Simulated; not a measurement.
# Pr4Au2P4O2, PBE: a self-consistent calculation at fixed positions

Program: an electronic-structure code (development build), plane waves with its own PAW datasets. The cell is strained, with displaced atoms. It was generated, and needn't be a real material.

## Input

Lengths are in Å, energies in eV and positions fractional. Keys for the starting density, mixing and convergence are left out.

```yaml
crystal:
  lattice:
    - [-0.036401, 4.176033, -0.008538]
    - [7.461404, -2.152748, 0.025469]
    - [-1.048274, 2.111953, -7.446448]
  atoms:
    - { symbol: Pr, position: [0.143729, 0.934731, 0.678792] }
    - { symbol: Pr, position: [0.872505, 0.065859, 0.32335] }
    - { symbol: Pr, position: [0.183265, 0.62701, 0.279001] }
    - { symbol: Pr, position: [0.808484, 0.384411, 0.720184] }
    - { symbol: Au, position: [0.380936, 0.698056, 0.877982] }
    - { symbol: Au, position: [0.544502, 0.273763, 0.129585] }
    - { symbol: P, position: [0.146572, 0.26279, 0.968453] }
    - { symbol: P, position: [0.841294, 0.724312, 0.034247] }
    - { symbol: P, position: [0.564107, 0.667713, 0.537267] }
    - { symbol: P, position: [0.45678, 0.357992, 0.462615] }
    - { symbol: O, position: [0.27409, 0.935539, 0.377439] }
    - { symbol: O, position: [0.716943, 0.0754, 0.608014] }
kpoints:
  mp_grid: { grid: [5, 3, 3], shift: [0.0, 0.5, 0.5] }
magnetization:
  spin_polarized: false
scf:
  occupations: { method: fermi_dirac }
  lower_state_search: "off"
hamiltonian:
  pseudopotentials: { kind: paw }
  xc: pbe
basis:
  ecutwfc: 420
```

## Result

- Free energy: -58207.1466 eV per cell, -4850.5956 eV per atom (its zero depends on the PAW datasets)
- Energy extrapolated to zero smearing: -58206.3489 eV per cell
- Valence electrons: 122
- k-points at the start of the run: 23
- Spin: not polarised

Electrons near each atom are the smooth valence density's integral over a sphere (radii in Å: Pr 1.40, Au 1.40, P 1.39, O 0.95). The spheres may overlap, only waves up to 11 Å⁻¹ are summed, and the values aren't ionic charges.

| Atom | Electrons |
|---|---|
| Pr 1 | 10.51 |
| Pr 2 | 10.58 |
| Pr 3 | 10.50 |
| Pr 4 | 10.49 |
| Au 5 | 18.08 |
| Au 6 | 18.07 |
| P 7 | 4.70 |
| P 8 | 4.75 |
| P 9 | 4.72 |
| P 10 | 4.71 |
| O 11 | 5.70 |
| O 12 | 5.72 |

Long-wave Fourier components of the smooth valence density, as its integral over the cell times exp(-iG·r), in electrons:

| h k l | d, Å | Re | Im |
|---|---|---|---|
| 0 0 1 | 7.439 | 2.26 | -1.01 |
| 0 1 0 | 7.369 | 0.67 | -0.20 |
| 0 1 -1 | 5.645 | -2.06 | 2.64 |
| 0 1 1 | 4.904 | -27.0 | -2.37 |
| 1 -1 1 | 3.937 | -7.63 | -3.31 |
| 1 0 0 | 3.896 | -11.8 | -5.68 |
| 1 -1 0 | 3.854 | -14.1 | -2.51 |
| 1 0 1 | 3.830 | -12.7 | -2.86 |
| 0 0 2 | 3.720 | -11.9 | 0.08 |
| 0 2 0 | 3.685 | -14.0 | -4.88 |
| 0 1 -2 | 3.525 | 24.7 | 2.39 |
| 0 2 -1 | 3.502 | -19.3 | -5.39 |
| 1 -2 1 | 3.199 | 30.3 | 0.84 |
| 1 -1 2 | 3.197 | -14.0 | 0.05 |

This state isn't known to be the ground state.
